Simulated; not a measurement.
# In2H8Na2, r2SCAN: a self-consistent calculation at fixed positions

Program: an electronic-structure code (development build), plane waves with its own PAW datasets. The cell is a known structure type with other elements put in, then strained and with its atoms displaced. It was generated, and needn't be a real material.

## Input

Lengths are in Å, energies in eV and positions fractional. Keys for the starting density, mixing and convergence are left out.

```yaml
crystal:
  lattice:
    - [-0.003125, 5.236584, 0.004116]
    - [5.226385, -0.003125, -0.004176]
    - [2.616262, 2.612164, -5.78365]
  atoms:
    - { symbol: In, position: [0.864675, 0.598682, 0.794827] }
    - { symbol: In, position: [0.116146, 0.319625, 0.248995] }
    - { symbol: H, position: [0.661829, 0.260545, 0.939681] }
    - { symbol: H, position: [0.792033, 0.443068, 0.423377] }
    - { symbol: H, position: [0.003411, 0.815437, 0.870905] }
    - { symbol: H, position: [0.297443, 0.189629, 0.417174] }
    - { symbol: H, position: [0.351891, 0.660701, 0.100981] }
    - { symbol: H, position: [0.182556, 0.542046, 0.55944] }
    - { symbol: H, position: [0.065016, 0.216359, 0.089117] }
    - { symbol: H, position: [0.724987, 0.878615, 0.576635] }
    - { symbol: Na, position: [0.352422, 0.119334, 0.746862] }
    - { symbol: Na, position: [0.640033, 0.898414, 0.193829] }
kpoints:
  mp_grid: { grid: [4, 4, 3], shift: [0.0, 0.0, 0.0] }
magnetization:
  spin_polarized: false
scf:
  occupations: { method: fermi_dirac }
  lower_state_search: "off"
hamiltonian:
  pseudopotentials: { kind: paw }
  xc: r2scan
basis:
  ecutwfc: 500
```

## Result

- Free energy: -14327.2465 eV per cell, -1193.9372 eV per atom (its zero depends on the PAW datasets)
- Energy extrapolated to zero smearing: -14327.2465 eV per cell
- Valence electrons: 52
- k-points at the start of the run: 26
- Spin: not polarised

Electrons near each atom are the smooth valence density's integral over a sphere (radii in Å: In 1.40, H 0.66, Na 1.40). The spheres may overlap, only waves up to 11 Å⁻¹ are summed, and the values aren't ionic charges.

| Atom | Electrons |
|---|---|
| In 1 | 11.59 |
| In 2 | 11.83 |
| H 3 | 0.69 |
| H 4 | 0.62 |
| H 5 | 0.71 |
| H 6 | 0.69 |
| H 7 | 0.66 |
| H 8 | 0.62 |
| H 9 | 0.79 |
| H 10 | 0.61 |
| Na 11 | 8.21 |
| Na 12 | 8.22 |

Long-wave Fourier components of the smooth valence density, as its integral over the cell times exp(-iG·r), in electrons:

| h k l | d, Å | Re | Im |
|---|---|---|---|
| 0 0 1 | 5.784 | 5.25 | -0.09 |
| 1 0 0 | 4.773 | 5.65 | 0.34 |
| 1 0 1 | 4.768 | -2.90 | 3.30 |
| 0 1 1 | 4.766 | -6.14 | 0.02 |
| 0 1 0 | 4.760 | -1.54 | -4.36 |
| 1 -1 0 | 3.701 | 1.91 | 0.07 |
| 1 1 1 | 3.697 | -2.61 | -0.76 |
| 1 -1 -1 | 3.121 | -28.8 | 2.57 |
| 1 1 2 | 3.115 | 26.9 | 5.48 |
| 1 1 0 | 3.115 | -27.7 | -3.76 |
| 1 -1 1 | 3.114 | 27.6 | -1.66 |
| 1 0 -1 | 3.107 | 1.65 | 3.77 |
| 0 1 2 | 3.105 | 0.13 | -2.84 |
| 1 0 2 | 3.103 | -4.01 | 7.56 |

This state isn't known to be the ground state.
